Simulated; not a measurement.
# Al2Ni2, LDA: a self-consistent calculation at fixed positions

Program: an electronic-structure code (development build), plane waves with its own PAW datasets. The cell is a known structure type with other elements put in, at an estimated volume, with no exact symmetry. It was generated, and needn't be a real material.

## Input

Lengths are in Å, energies in eV and positions fractional. Keys for the starting density, mixing and convergence are left out.

```yaml
crystal:
  lattice:
    - [2.912663, 0.043935, -0.030038]
    - [0.043935, 2.905633, -0.034528]
    - [-0.060076, -0.069056, 5.82518]
  atoms:
    - { symbol: Al, position: [0.05114, 0.011363, 0.0359475] }
    - { symbol: Ni, position: [0.503171, 0.44771, 0.2225285], spin: 1.7, spin_axis: [-0.38027, 0.02377, 0.92457] }
    - { symbol: Al, position: [0.05114, 0.011363, 0.5359475] }
    - { symbol: Ni, position: [0.503171, 0.44771, 0.7225285], spin: 1.7, spin_axis: [-0.5404, 0.33536, -0.77168] }
kpoints:
  mp_grid: { grid: [6, 6, 3], shift: [0.5, 0.0, 0.5] }
magnetization:
  noncollinear: true
  spin_orbit: false
scf:
  occupations: { method: fermi_dirac, width: 0.0857 }
hamiltonian:
  pseudopotentials: { kind: paw }
  xc: lda
basis:
  ecutwfc: 420
```

## Result

The moments were held by a constraint that the input above leaves out: spin_locking {"lock_directions": true}.

- Free energy: -12574.1109 eV per cell, -3143.5277 eV per atom (its zero depends on the PAW datasets)
- Energy extrapolated to zero smearing: -12574.0968 eV per cell
- Valence electrons: 42
- k-points at the start of the run: 54
- Spin: spinor wavefunctions, with every site's spin moment under 0.01 μB

Electrons near each atom are the smooth valence density's integral over a sphere (radii in Å: Al 1.40, Ni 1.38). The spheres may overlap, only waves up to 11 Å⁻¹ are summed, and the values aren't ionic charges.

| Atom | Electrons |
|---|---|
| Al 1 | 2.68 |
| Ni 2 | 18.03 |
| Al 3 | 2.68 |
| Ni 4 | 18.03 |

Long-wave Fourier components of the smooth valence density, as its integral over the cell times exp(-iG·r), in electrons:

| h k l | d, Å | Re | Im |
|---|---|---|---|
| 0 0 2 | 2.912 | -24.5 | -9.72 |
| 1 0 0 | 2.911 | -26.1 | 0.16 |
| 0 1 0 | 2.904 | -24.5 | -8.85 |
| 1 1 0 | 2.087 | 20.4 | 6.64 |
| 0 1 -2 | 2.080 | 21.4 | -0.42 |
| 1 0 -2 | 2.080 | 19.9 | -7.71 |
| 1 0 2 | 2.038 | 19.8 | 6.94 |
| 0 1 2 | 2.033 | 16.2 | 13.3 |
| 1 -1 0 | 2.026 | 19.6 | -7.14 |
| 1 1 -2 | 1.722 | -18.5 | 0.65 |
| 1 1 2 | 1.672 | -14.2 | -10.5 |
| 1 -1 2 | 1.665 | -17.8 | 0.25 |
| 1 -1 -2 | 1.661 | -13.8 | 11.2 |
| 0 0 4 | 1.456 | 11.4 | 9.73 |
